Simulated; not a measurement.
# ScCd, PBE: a self-consistent calculation at fixed positions

Program: an electronic-structure code (development build), plane waves with its own PAW datasets. The system is an isolated atom, molecule or cluster in a periodic box.

## Input

Lengths are in Å, energies in eV and positions fractional. Keys for the starting density, mixing and convergence are left out.

```yaml
crystal:
  lattice:
    - [10.778315, 0.0, 0.0]
    - [0.0, 7.736476, 0.0]
    - [0.0, 0.0, 8.513527]
  atoms:
    - { symbol: Sc, position: [0.407478, 0.988799, 0.006798] }
    - { symbol: Cd, position: [0.801725, 0.975169, 0.052118] }
kpoints:
  mp_grid: { grid: [1, 1, 1], shift: [0.0, 0.0, 0.0] }
magnetization:
  spin_polarized: false
scf:
  occupations: { method: fermi_dirac }
  lower_state_search: "off"
hamiltonian:
  pseudopotentials: { kind: paw }
  xc: pbe
basis:
  ecutwfc: 420
```

## Result

- Free energy: -10385.4564 eV per cell, -5192.7282 eV per atom (its zero depends on the PAW datasets)
- Energy extrapolated to zero smearing: -10385.2928 eV per cell
- Valence electrons: 31
- k-points at the start of the run: 1
- Spin: not polarised

Electrons near each atom are the smooth valence density's integral over a sphere (radii in Å: Sc 1.40, Cd 1.40). The spheres may overlap, only waves up to 11 Å⁻¹ are summed, and the values aren't ionic charges.

| Atom | Electrons |
|---|---|
| Sc 1 | 9.18 |
| Cd 2 | 18.59 |

Long-wave Fourier components of the smooth valence density, as its integral over the cell times exp(-iG·r), in electrons:

| h k l | d, Å | Re | Im |
|---|---|---|---|
| 1 0 0 | 10.778 | -2.48 | 12.6 |
| 0 0 1 | 8.514 | 27.7 | -6.49 |
| 0 1 0 | 7.737 | 28.0 | 3.58 |
| 1 0 1 | 6.681 | 3.02 | 9.69 |
| 1 0 -1 | 6.681 | -7.66 | 12.8 |
| 1 1 0 | 6.285 | -4.28 | 12.2 |
| 1 -1 0 | 6.285 | 0.32 | 11.5 |
| 0 1 1 | 5.726 | 26.3 | -2.77 |
| 0 1 -1 | 5.726 | 24.5 | 9.21 |
| 2 0 0 | 5.389 | -10.4 | 18.6 |
| 1 1 1 | 5.056 | 1.18 | 10.2 |
| 1 1 -1 | 5.056 | -9.23 | 11.5 |
| 1 -1 1 | 5.056 | 4.79 | 8.01 |
| 1 -1 -1 | 5.056 | -4.61 | 12.5 |

This state isn't known to be the ground state.
